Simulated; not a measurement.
# La2Os3Ru, r2SCAN: a self-consistent calculation at fixed positions

Program: an electronic-structure code (development build), plane waves with its own PAW datasets. The cell is a crystal's, with a point defect. It was generated, and needn't be a real material.

## Input

Lengths are in Å, energies in eV and positions fractional. Keys for the starting density, mixing and convergence are left out.

```yaml
crystal:
  lattice:
    - [0.044488, 3.916861, 3.877266]
    - [3.920087, 0.026646, 3.895108]
    - [3.91188, 3.926496, 0.034852]
  atoms:
    - { symbol: La, position: [0.024865, 0.987584, 0.019694] }
    - { symbol: La, position: [0.258761, 0.248171, 0.257889] }
    - { symbol: Os, position: [0.641992, 0.62192, 0.615449] }
    - { symbol: Os, position: [0.111741, 0.656717, 0.612095] }
    - { symbol: Ru, position: [0.600711, 0.654923, 0.116464] }
    - { symbol: Os, position: [0.628476, 0.11778, 0.652063] }
kpoints:
  mp_grid: { grid: [4, 4, 4], shift: [0.5, 0.5, 0.5] }
magnetization:
  spin_polarized: false
scf:
  occupations: { method: fermi_dirac }
  lower_state_search: "off"
hamiltonian:
  pseudopotentials: { kind: paw }
  xc: r2scan
basis:
  ecutwfc: 500
```

## Result

- Free energy: -52613.0193 eV per cell, -8768.8366 eV per atom (its zero depends on the PAW datasets)
- Energy extrapolated to zero smearing: -52612.9031 eV per cell
- Valence electrons: 86
- k-points at the start of the run: 32
- Spin: not polarised

Electrons near each atom are the smooth valence density's integral over a sphere (radii in Å: La 1.40, Os 1.40, Ru 1.40). The spheres may overlap, only waves up to 11 Å⁻¹ are summed, and the values aren't ionic charges.

| Atom | Electrons |
|---|---|
| La 1 | 8.40 |
| La 2 | 8.37 |
| Os 3 | 14.86 |
| Os 4 | 14.91 |
| Ru 5 | 15.27 |
| Os 6 | 14.91 |

Long-wave Fourier components of the smooth valence density, as its integral over the cell times exp(-iG·r), in electrons:

| h k l | d, Å | Re | Im |
|---|---|---|---|
| 1 1 1 | 4.533 | -11.5 | -11.0 |
| 0 1 0 | 4.492 | -6.88 | 14.7 |
| 0 0 1 | 4.479 | -9.91 | 10.1 |
| 1 0 0 | 4.464 | -10.7 | 10.2 |
| 1 0 1 | 3.908 | -7.19 | -0.79 |
| 0 1 1 | 3.893 | 2.56 | 0.29 |
| 1 1 0 | 3.869 | -0.37 | -0.68 |
| 1 1 2 | 2.771 | 5.50 | -4.73 |
| 1 2 1 | 2.763 | 6.96 | -3.25 |
| 2 1 1 | 2.755 | 6.82 | -0.89 |
| 1 -1 0 | 2.746 | 6.88 | -0.85 |
| 0 1 -1 | 2.744 | 5.99 | -1.36 |
| 1 0 -1 | 2.726 | 5.69 | -1.17 |
| 2 1 2 | 2.365 | 14.9 | -10.6 |

This state isn't known to be the ground state.
